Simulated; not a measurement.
# Gd2Zn6Ge3, r2SCAN: a self-consistent calculation at fixed positions

Program: an electronic-structure code (development build), plane waves with its own PAW datasets. The cell is strained, with displaced atoms. It was generated, and needn't be a real material.

## Input

Lengths are in Å, energies in eV and positions fractional. Keys for the starting density, mixing and convergence are left out.

```yaml
crystal:
  lattice:
    - [3.789558, 6.27178, -0.003854]
    - [-3.901951, 6.33667, 0.133195]
    - [-0.072722, 0.039624, 4.06967]
  atoms:
    - { symbol: Gd, position: [0.349358, 0.349734, 0.971683] }
    - { symbol: Gd, position: [0.648976, 0.67001, 0.933424] }
    - { symbol: Zn, position: [0.702447, 0.296124, 0.532626] }
    - { symbol: Zn, position: [0.34429, 0.972206, 0.484018] }
    - { symbol: Zn, position: [0.973719, 0.74736, 0.46774] }
    - { symbol: Ge, position: [0.396412, 0.607148, 0.468727] }
    - { symbol: Ge, position: [0.617501, 0.021456, 0.511117] }
    - { symbol: Ge, position: [0.9841, 0.365773, 0.540423] }
    - { symbol: Zn, position: [0.209248, 0.789029, 0.034865] }
    - { symbol: Zn, position: [0.792904, 0.00166, 0.956866] }
    - { symbol: Zn, position: [0.997381, 0.175719, 0.024016] }
kpoints:
  mp_grid: { grid: [3, 3, 5], shift: [0.5, 0.5, 0.5] }
magnetization:
  spin_polarized: false
scf:
  occupations: { method: fermi_dirac }
  lower_state_search: standard
hamiltonian:
  pseudopotentials: { kind: paw }
  xc: r2scan
basis:
  ecutwfc: 500
```

## Result

- Free energy: -51541.9999 eV per cell, -4685.6364 eV per atom (its zero depends on the PAW datasets)
- Energy extrapolated to zero smearing: -51541.8749 eV per cell
- Valence electrons: 150
- k-points at the start of the run: 23
- Spin: not polarised

Electrons near each atom are the smooth valence density's integral over a sphere (radii in Å: Gd 1.40, Zn 1.40, Ge 1.40). The spheres may overlap, only waves up to 11 Å⁻¹ are summed, and the values aren't ionic charges.

| Atom | Electrons |
|---|---|
| Gd 1 | 15.87 |
| Gd 2 | 15.89 |
| Zn 3 | 11.66 |
| Zn 4 | 11.45 |
| Zn 5 | 11.27 |
| Ge 6 | 13.40 |
| Ge 7 | 13.57 |
| Ge 8 | 13.14 |
| Zn 9 | 11.61 |
| Zn 10 | 11.75 |
| Zn 11 | 11.47 |

Long-wave Fourier components of the smooth valence density, as its integral over the cell times exp(-iG·r), in electrons:

| h k l | d, Å | Re | Im |
|---|---|---|---|
| 0 1 0 | 6.613 | 3.49 | 0.84 |
| 1 0 0 | 6.514 | -7.19 | 5.36 |
| 1 1 0 | 6.303 | 9.21 | 1.58 |
| 0 0 1 | 4.067 | -8.68 | 7.15 |
| 1 -1 0 | 3.844 | -4.26 | 17.8 |
| 1 2 0 | 3.713 | -7.03 | 14.4 |
| 2 1 0 | 3.661 | -2.95 | -14.5 |
| 0 1 1 | 3.529 | 6.61 | -1.87 |
| 1 0 -1 | 3.481 | 15.9 | -1.61 |
| 1 1 1 | 3.448 | 7.51 | -4.48 |
| 1 0 1 | 3.420 | -5.34 | -8.43 |
| 0 1 -1 | 3.403 | -3.94 | 4.15 |
| 1 1 -1 | 3.387 | 4.87 | 7.69 |
| 0 2 0 | 3.306 | -10.9 | 3.10 |

This state isn't known to be the ground state.
